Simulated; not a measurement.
# Ti4Ge2O8, a composed functional: a self-consistent calculation at fixed positions

Program: an electronic-structure code (development build), plane waves with its own PAW datasets. The cell is a known structure type with other elements put in, at an estimated volume. It was generated, and needn't be a real material.

## Input

Lengths are in Å, energies in eV and positions fractional. Keys for the starting density, mixing and convergence are left out.

```yaml
crystal:
  lattice:
    - [0.0, 5.60411288, 0.0]
    - [5.60411288, 0.0, 0.0]
    - [2.80205693, 2.80205693, -4.70683333]
  atoms:
    - { symbol: Ti, position: [0.875, 0.625, 0.75] }
    - { symbol: Ti, position: [0.375, 0.625, 0.25] }
    - { symbol: Ti, position: [0.375, 0.625, 0.75] }
    - { symbol: Ti, position: [0.375, 0.125, 0.25] }
    - { symbol: Ge, position: [0.0, 0.0, 0.0] }
    - { symbol: Ge, position: [0.75, 0.25, 0.5] }
    - { symbol: O, position: [0.6, 0.359, 0.282] }
    - { symbol: O, position: [0.109, 0.368, 0.782] }
    - { symbol: O, position: [0.118, 0.359, 0.282] }
    - { symbol: O, position: [0.109, 0.85, 0.782] }
    - { symbol: O, position: [0.15, 0.891, 0.218] }
    - { symbol: O, position: [0.641, 0.4, 0.718] }
    - { symbol: O, position: [0.632, 0.891, 0.218] }
    - { symbol: O, position: [0.641, 0.882, 0.718] }
kpoints:
  mp_grid: { grid: [4, 4, 4], shift: [0.0, 0.0, 0.0] }
magnetization:
  spin_polarized: false
scf:
  occupations: { method: gaussian, width: 0.0518 }
  lower_state_search: "off"
hamiltonian:
  pseudopotentials: { kind: paw }
  xc: { exchange: { b88: 0.22, rpbe: 0.78 }, correlation: pbe }
basis:
  ecutwfc: 420
```

## Result

- Free energy: -23177.0636 eV per cell, -1655.5045 eV per atom (its zero depends on the PAW datasets)
- Energy extrapolated to zero smearing: -23177.0546 eV per cell
- Valence electrons: 124
- k-points at the start of the run: 13
- Spin: not polarised

Electrons near each atom are the smooth valence density's integral over a sphere (radii in Å: Ti 1.40, Ge 1.40, O 0.95). The spheres may overlap, only waves up to 11 Å⁻¹ are summed, and the values aren't ionic charges.

| Atom | Electrons |
|---|---|
| Ti 1 | 11.80 |
| Ti 2 | 11.80 |
| Ti 3 | 11.80 |
| Ti 4 | 11.80 |
| Ge 5 | 14.84 |
| Ge 6 | 14.84 |
| O 7 | 5.86 |
| O 8 | 5.86 |
| O 9 | 5.86 |
| O 10 | 5.86 |
| O 11 | 5.86 |
| O 12 | 5.86 |
| O 13 | 5.86 |
| O 14 | 5.86 |

Long-wave Fourier components of the smooth valence density, as its integral over the cell times exp(-iG·r), in electrons:

| h k l | d, Å | Re | Im |
|---|---|---|---|
| 0 1 0 | 4.815 | -1.31 | 1.31 |
| 0 1 1 | 4.815 | -1.31 | -1.31 |
| 1 0 1 | 4.815 | -1.31 | 1.31 |
| 1 0 0 | 4.815 | -1.31 | -1.31 |
| 1 -1 1 | 3.031 | 19.0 | 0.00 |
| 1 1 0 | 3.031 | 19.0 | 0.00 |
| 1 1 2 | 3.031 | 19.0 | 0.00 |
| 1 -1 -1 | 3.031 | 19.0 | 0.00 |
| 0 2 1 | 2.802 | 18.5 | 0.00 |
| 2 0 1 | 2.802 | 18.5 | 0.00 |
| 0 1 -1 | 2.738 | 22.8 | 22.8 |
| 1 0 -1 | 2.738 | 22.8 | -22.8 |
| 0 1 2 | 2.738 | 22.8 | -22.8 |
| 1 0 2 | 2.738 | 22.8 | 22.8 |

This state isn't known to be the ground state.
